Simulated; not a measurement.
# BaHGeGa, a composed functional: a self-consistent calculation at fixed positions

Program: an electronic-structure code (development build), plane waves with its own PAW datasets. The cell is a known structure type with other elements put in, at an estimated volume. It was generated, and needn't be a real material.

## Input

Lengths are in Å, energies in eV and positions fractional. Keys for the starting density, mixing and convergence are left out.

```yaml
crystal:
  lattice:
    - [4.309367, 0.0, 0.0]
    - [-2.154683, 3.732023, 0.0]
    - [0.0, 0.0, 5.279938]
  atoms:
    - { symbol: Ba, position: [0.0, 0.0, 0.0] }
    - { symbol: H, position: [0.6667, 0.3333, 0.8759] }
    - { symbol: Ge, position: [0.3333, 0.6667, 0.4555] }
    - { symbol: Ga, position: [0.6667, 0.3333, 0.5423] }
kpoints:
  mp_grid: { grid: [3, 3, 2], shift: [0, 0, 0] }
magnetization:
  spin_polarized: false
scf:
  occupations: { method: fermi_dirac, width: 0.0231 }
hamiltonian:
  pseudopotentials: { kind: paw }
  xc: { exchange: pbesol, correlation: pbesol, exx: { coeff: 0.371 } }
basis:
  ecutwfc: 420
```

## Result

The hybrid ran on the mesh above. Its free energy and density were then corrected to a 5×5×4 mesh, by adding the change that a PBEsol run showed between the two meshes.

- Free energy: -13955.9587 eV per cell, -3488.9897 eV per atom (its zero depends on the PAW datasets)
- Valence electrons: 38
- k-points at the start of the run: 8
- Spin: not polarised

Electrons near each atom are the smooth valence density's integral over a sphere (radii in Å: Ba 1.40, H 0.66, Ge 1.40, Ga 1.40). The spheres may overlap, only waves up to 11 Å⁻¹ are summed, and the values aren't ionic charges.

| Atom | Electrons |
|---|---|
| Ba 1 | 7.37 |
| H 2 | 0.68 |
| Ge 3 | 13.00 |
| Ga 4 | 12.12 |

Long-wave Fourier components of the smooth valence density, as its integral over the cell times exp(-iG·r), in electrons:

| h k l | d, Å | Re | Im |
|---|---|---|---|
| 0 0 1 | 5.280 | -15.3 | 0.22 |
| 0 1 0 | 3.732 | -6.18 | 0.02 |
| 1 0 0 | 3.732 | -6.18 | -0.02 |
| 1 -1 0 | 3.732 | -6.19 | 0.02 |
| 0 1 1 | 3.048 | 17.3 | -1.06 |
| 0 1 -1 | 3.048 | 7.43 | -0.87 |
| 1 0 1 | 3.048 | 7.43 | 0.87 |
| 1 0 -1 | 3.048 | 17.3 | 1.06 |
| 1 -1 1 | 3.048 | 17.3 | -1.06 |
| 1 -1 -1 | 3.048 | 7.44 | -0.87 |
| 0 0 2 | 2.640 | 17.3 | 1.12 |
| 0 1 2 | 2.155 | -11.3 | -0.37 |
| 0 1 -2 | 2.155 | 1.26 | 0.53 |
| 1 0 2 | 2.155 | 1.26 | -0.53 |

This state isn't known to be the ground state.
